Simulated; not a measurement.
# Se2Cu3Cl2O6, a composed functional: a self-consistent calculation at fixed positions

Program: an electronic-structure code (development build), plane waves with its own PAW datasets. The cell is a slab in vacuum. It was generated, and needn't be a real material.

## Input

Lengths are in Å, energies in eV and positions fractional. Keys for the starting density, mixing and convergence are left out.

```yaml
crystal:
  lattice:
    - [5.339898, 0.0, 0.0]
    - [2.200574, 7.376572, 0.0]
    - [0.0, 0.0, 21.34617206]
  atoms:
    - { symbol: Se, position: [0.893274, 0.776009, 0.44152333] }
    - { symbol: Se, position: [0.305918, 0.35683, 0.5045498] }
    - { symbol: Cu, position: [0.118695, 0.062453, 0.47955805] }
    - { symbol: Cu, position: [0.635571, 0.969812, 0.57173702] }
    - { symbol: Cu, position: [0.848072, 0.332441, 0.60180214] }
    - { symbol: Cl, position: [0.463002, 0.756964, 0.54294506] }
    - { symbol: Cl, position: [0.744326, 0.387178, 0.40662874] }
    - { symbol: O, position: [0.151048, 0.861283, 0.41310118] }
    - { symbol: O, position: [0.347247, 0.190463, 0.44665238] }
    - { symbol: O, position: [0.065194, 0.263728, 0.53715193] }
    - { symbol: O, position: [0.88191, 0.928599, 0.49905293] }
    - { symbol: O, position: [0.566548, 0.241477, 0.5537519] }
    - { symbol: O, position: [0.666611, 0.853982, 0.39819786] }
kpoints:
  mp_grid: { grid: [4, 3, 1], shift: [0.0, 0.0, 0.0] }
magnetization:
  spin_polarized: false
scf:
  occupations: { method: fermi_dirac }
  lower_state_search: "off"
hamiltonian:
  pseudopotentials: { kind: paw }
  xc: { exchange: { slater: 0.25, b88: 0.75 }, correlation: pbesol }
efield:
  axis: 3
  dipole_correction: true
basis:
  ecutwfc: 420
```

## Result

- Free energy: -36258.3625 eV per cell, -2789.1048 eV per atom (its zero depends on the PAW datasets)
- Energy extrapolated to zero smearing: -36258.2208 eV per cell
- Valence electrons: 139
- k-points at the start of the run: 7
- Spin: not polarised

Electrons near each atom are the smooth valence density's integral over a sphere (radii in Å: Se 1.40, Cu 1.40, Cl 1.28, O 0.95). The spheres may overlap, only waves up to 11 Å⁻¹ are summed, and the values aren't ionic charges.

| Atom | Electrons |
|---|---|
| Se 1 | 17.45 |
| Se 2 | 16.14 |
| Cu 3 | 18.99 |
| Cu 4 | 18.51 |
| Cu 5 | 18.57 |
| Cl 6 | 6.19 |
| Cl 7 | 5.98 |
| O 8 | 5.54 |
| O 9 | 5.62 |
| O 10 | 5.77 |
| O 11 | 5.80 |
| O 12 | 5.68 |
| O 13 | 5.89 |

Long-wave Fourier components of the smooth valence density, as its integral over the cell times exp(-iG·r), in electrons:

| h k l | d, Å | Re | Im |
|---|---|---|---|
| 0 0 1 | 21.346 | -127 | 4.34 |
| 0 0 2 | 10.673 | 94.3 | -7.00 |
| 0 1 0 | 7.377 | 28.5 | -19.2 |
| 0 0 3 | 7.115 | -52.3 | 6.89 |
| 0 1 1 | 6.972 | -12.6 | 14.7 |
| 0 1 -1 | 6.972 | -42.3 | 20.5 |
| 0 1 2 | 6.068 | -0.11 | -9.14 |
| 0 1 -2 | 6.068 | 48.7 | -18.1 |
| 0 0 4 | 5.337 | 13.6 | -3.79 |
| 0 1 3 | 5.121 | 6.67 | 5.14 |
| 0 1 -3 | 5.121 | -44.5 | 13.7 |
| 1 0 0 | 5.117 | 12.5 | 14.8 |
| 1 0 1 | 4.976 | -21.2 | -14.6 |
| 1 0 -1 | 4.976 | -1.94 | -4.00 |

This state isn't known to be the ground state.
